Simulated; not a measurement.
# SeLu, a composed functional: a self-consistent calculation at fixed positions

Program: an electronic-structure code (development build), plane waves with its own PAW datasets. The cell is a known structure type with other elements put in, then strained and with its atoms displaced. It was generated, and needn't be a real material.

## Input

Lengths are in Å, energies in eV and positions fractional. Keys for the starting density, mixing and convergence are left out.

```yaml
crystal:
  lattice:
    - [0.038371, 2.659836, 2.685]
    - [2.750481, 0.077799, 2.645571]
    - [2.83107, 2.700996, -0.002789]
  atoms:
    - { symbol: Se, position: [0.587785, 0.47553, 0.427521] }
    - { symbol: Lu, position: [0.154204, 0.96962, 0.8342] }
kpoints:
  mp_grid: { grid: [6, 6, 6], shift: [0.0, 0.0, 0.5] }
magnetization:
  spin_polarized: false
scf:
  occupations: { method: fermi_dirac }
  lower_state_search: "off"
hamiltonian:
  pseudopotentials: { kind: paw }
  xc: { exchange: rpw86, correlation: lda }
basis:
  ecutwfc: 420
```

## Result

- Free energy: -20427.8605 eV per cell, -10213.9302 eV per atom (its zero depends on the PAW datasets)
- Energy extrapolated to zero smearing: -20427.8467 eV per cell
- Valence electrons: 41
- k-points at the start of the run: 108
- Spin: not polarised

Electrons near each atom are the smooth valence density's integral over a sphere (radii in Å: Se 1.40, Lu 1.40). The spheres may overlap, only waves up to 11 Å⁻¹ are summed, and the values aren't ionic charges.

| Atom | Electrons |
|---|---|
| Se 1 | 15.63 |
| Lu 2 | 23.28 |

Long-wave Fourier components of the smooth valence density, as its integral over the cell times exp(-iG·r), in electrons:

| h k l | d, Å | Re | Im |
|---|---|---|---|
| 0 0 1 | 3.153 | -1.27 | 10.4 |
| 1 1 1 | 3.151 | 5.79 | 3.99 |
| 1 0 0 | 3.092 | 0.36 | -8.62 |
| 0 1 0 | 3.032 | 6.07 | 1.60 |
| 0 1 1 | 2.769 | 14.0 | 21.5 |
| 1 1 0 | 2.666 | 20.7 | -15.1 |
| 1 0 1 | 2.639 | 25.8 | 0.20 |
| 1 1 2 | 1.954 | 9.88 | 15.5 |
| 1 0 -1 | 1.936 | -1.08 | -17.4 |
| 1 2 1 | 1.905 | 17.9 | 6.76 |
| 2 1 1 | 1.889 | 15.4 | -11.1 |
| 1 -1 0 | 1.870 | 10.2 | -15.4 |
| 0 1 -1 | 1.863 | 14.6 | -10.8 |
| 0 1 2 | 1.683 | -9.71 | 2.20 |

This state isn't known to be the ground state.
